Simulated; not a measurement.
# GeFe2Rb3O6, r2SCAN: a self-consistent calculation at fixed positions

Program: an electronic-structure code (development build), plane waves with its own PAW datasets. The cell is a known structure type with other elements put in, then strained and with its atoms displaced. It was generated, and needn't be a real material.

## Input

Lengths are in Å, energies in eV and positions fractional. Keys for the starting density, mixing and convergence are left out.

```yaml
crystal:
  lattice:
    - [3.046713, 5.210443, -0.020919]
    - [3.09339, -5.237415, -0.050581]
    - [2.125069, -0.026306, -6.130081]
  atoms:
    - { symbol: Ge, position: [0.014212, 0.020385, 0.993441] }
    - { symbol: Fe, position: [0.669205, 0.337655, 0.002428] }
    - { symbol: Fe, position: [0.326257, 0.656482, 0.999164] }
    - { symbol: Rb, position: [0.494158, 0.494011, 0.510548] }
    - { symbol: Rb, position: [0.821231, 0.176174, 0.49999] }
    - { symbol: Rb, position: [0.167124, 0.832434, 0.502841] }
    - { symbol: O, position: [0.619069, 0.927929, 0.203388] }
    - { symbol: O, position: [0.053634, 0.385912, 0.782839] }
    - { symbol: O, position: [0.376056, 0.074388, 0.791861] }
    - { symbol: O, position: [0.938693, 0.629733, 0.206906] }
    - { symbol: O, position: [0.751336, 0.748628, 0.804219] }
    - { symbol: O, position: [0.246791, 0.244737, 0.195738] }
kpoints:
  mp_grid: { grid: [4, 4, 3], shift: [0.0, 0.0, 0.0] }
magnetization:
  spin_polarized: false
scf:
  occupations: { method: tetrahedron }
  lower_state_search: "off"
hamiltonian:
  pseudopotentials: { kind: paw }
  xc: r2scan
basis:
  ecutwfc: 500
```

## Result

- Free energy: -26511.3900 eV per cell, -2209.2825 eV per atom (its zero depends on the PAW datasets)
- Valence electrons: 109
- k-points at the start of the run: 26
- Spin: not polarised

Electrons near each atom are the smooth valence density's integral over a sphere (radii in Å: Ge 1.40, Fe 1.40, Rb 1.40, O 0.95). The spheres may overlap, only waves up to 11 Å⁻¹ are summed, and the values aren't ionic charges.

| Atom | Electrons |
|---|---|
| Ge 1 | 12.44 |
| Fe 2 | 14.75 |
| Fe 3 | 14.72 |
| Rb 4 | 7.57 |
| Rb 5 | 7.56 |
| Rb 6 | 7.57 |
| O 7 | 5.47 |
| O 8 | 5.50 |
| O 9 | 5.51 |
| O 10 | 5.48 |
| O 11 | 5.48 |
| O 12 | 5.50 |

Long-wave Fourier components of the smooth valence density, as its integral over the cell times exp(-iG·r), in electrons:

| h k l | d, Å | Re | Im |
|---|---|---|---|
| 0 0 1 | 6.105 | 29.3 | 1.09 |
| 1 -1 0 | 5.224 | 0.05 | -0.59 |
| 0 1 0 | 5.070 | -1.53 | -1.82 |
| 1 0 0 | 5.042 | 0.65 | -1.09 |
| 0 1 1 | 4.644 | -0.53 | -1.39 |
| 1 0 1 | 4.606 | 0.41 | -0.56 |
| 1 -1 -1 | 3.980 | 0.26 | 0.23 |
| 1 -1 1 | 3.958 | 0.62 | 0.91 |
| 0 1 -1 | 3.428 | -3.25 | -0.52 |
| 1 0 -1 | 3.426 | -1.77 | -1.17 |
| 0 0 2 | 3.052 | 22.1 | -0.90 |
| 0 1 2 | 3.050 | -5.12 | -0.41 |
| 1 1 1 | 3.039 | 17.7 | -1.15 |
| 1 0 2 | 3.034 | -4.24 | 0.20 |

This state isn't known to be the ground state.
